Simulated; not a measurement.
# S8Al4Cu4, PBE: a self-consistent calculation at fixed positions

Program: an electronic-structure code (development build), plane waves with its own PAW datasets. The cell is a slab in vacuum. It was generated, and needn't be a real material.

## Input

Lengths are in Å, energies in eV and positions fractional. Keys for the starting density, mixing and convergence are left out.

```yaml
crystal:
  lattice:
    - [5.324764, 0.0, 0.0]
    - [-0.069213, 5.293668, 0.0]
    - [0.0, 0.0, 25.5663844]
  atoms:
    - { symbol: S, position: [0.700967, 0.70588, 0.4734547] }
    - { symbol: S, position: [0.20894, 0.208998, 0.67627002] }
    - { symbol: S, position: [0.681232, 0.18776, 0.37215915] }
    - { symbol: S, position: [0.190396, 0.682597, 0.57752352] }
    - { symbol: S, position: [0.212391, 0.172535, 0.47354776] }
    - { symbol: S, position: [0.713215, 0.667264, 0.67557615] }
    - { symbol: S, position: [0.220671, 0.693331, 0.37572812] }
    - { symbol: S, position: [0.732099, 0.17079, 0.57319254] }
    - { symbol: Al, position: [0.42896, 0.434142, 0.32380911] }
    - { symbol: Al, position: [0.964865, 0.938249, 0.52249348] }
    - { symbol: Al, position: [0.446946, 0.927561, 0.42248894] }
    - { symbol: Al, position: [0.966243, 0.431542, 0.62746424] }
    - { symbol: Cu, position: [0.938765, 0.934679, 0.32372998] }
    - { symbol: Cu, position: [0.483217, 0.437199, 0.52221358] }
    - { symbol: Cu, position: [0.949547, 0.439142, 0.42242959] }
    - { symbol: Cu, position: [0.495756, 0.914299, 0.62427701] }
kpoints:
  mp_grid: { grid: [4, 4, 1], shift: [0.5, 0.0, 0.0] }
magnetization:
  spin_polarized: false
scf:
  occupations: { method: fermi_dirac }
hamiltonian:
  pseudopotentials: { kind: paw }
  xc: pbe
basis:
  ecutwfc: 420
efield:
  axis: 3
  dipole_correction: true
  amplitude: 0.048
```

## Result

- Free energy: -35872.8778 eV per cell, -2242.0549 eV per atom (its zero depends on the PAW datasets)
- Energy extrapolated to zero smearing: -35872.7433 eV per cell
- Valence electrons: 136
- k-points at the start of the run: 8
- Spin: not polarised

Electrons near each atom are the smooth valence density's integral over a sphere (radii in Å: S 1.32, Al 1.40, Cu 1.40). The spheres may overlap, only waves up to 11 Å⁻¹ are summed, and the values aren't ionic charges.

| Atom | Electrons |
|---|---|
| S 1 | 5.63 |
| S 2 | 5.19 |
| S 3 | 5.56 |
| S 4 | 5.52 |
| S 5 | 5.58 |
| S 6 | 5.25 |
| S 7 | 5.65 |
| S 8 | 5.58 |
| Al 9 | 2.13 |
| Al 10 | 2.67 |
| Al 11 | 2.81 |
| Al 12 | 2.72 |
| Cu 13 | 18.23 |
| Cu 14 | 18.67 |
| Cu 15 | 18.66 |
| Cu 16 | 18.65 |

Long-wave Fourier components of the smooth valence density, as its integral over the cell times exp(-iG·r), in electrons:

| h k l | d, Å | Re | Im |
|---|---|---|---|
| 0 0 1 | 25.566 | -102 | -5.65 |
| 0 0 2 | 12.783 | 30.2 | 4.18 |
| 0 0 3 | 8.522 | 21.0 | 2.38 |
| 0 0 4 | 6.392 | -23.9 | -5.19 |
| 1 0 0 | 5.324 | -2.03 | 8.80 |
| 0 1 0 | 5.294 | -1.21 | 2.65 |
| 1 0 1 | 5.213 | 14.2 | -36.4 |
| 1 0 -1 | 5.213 | -0.51 | 26.0 |
| 0 1 1 | 5.184 | 8.67 | 2.32 |
| 0 1 -1 | 5.184 | 12.2 | 1.83 |
| 0 0 5 | 5.113 | -0.38 | -0.45 |
| 1 0 2 | 4.915 | -23.5 | 39.1 |
| 1 0 -2 | 4.915 | -6.38 | -43.0 |
| 0 1 2 | 4.891 | -22.4 | -20.4 |

This state isn't known to be the ground state.
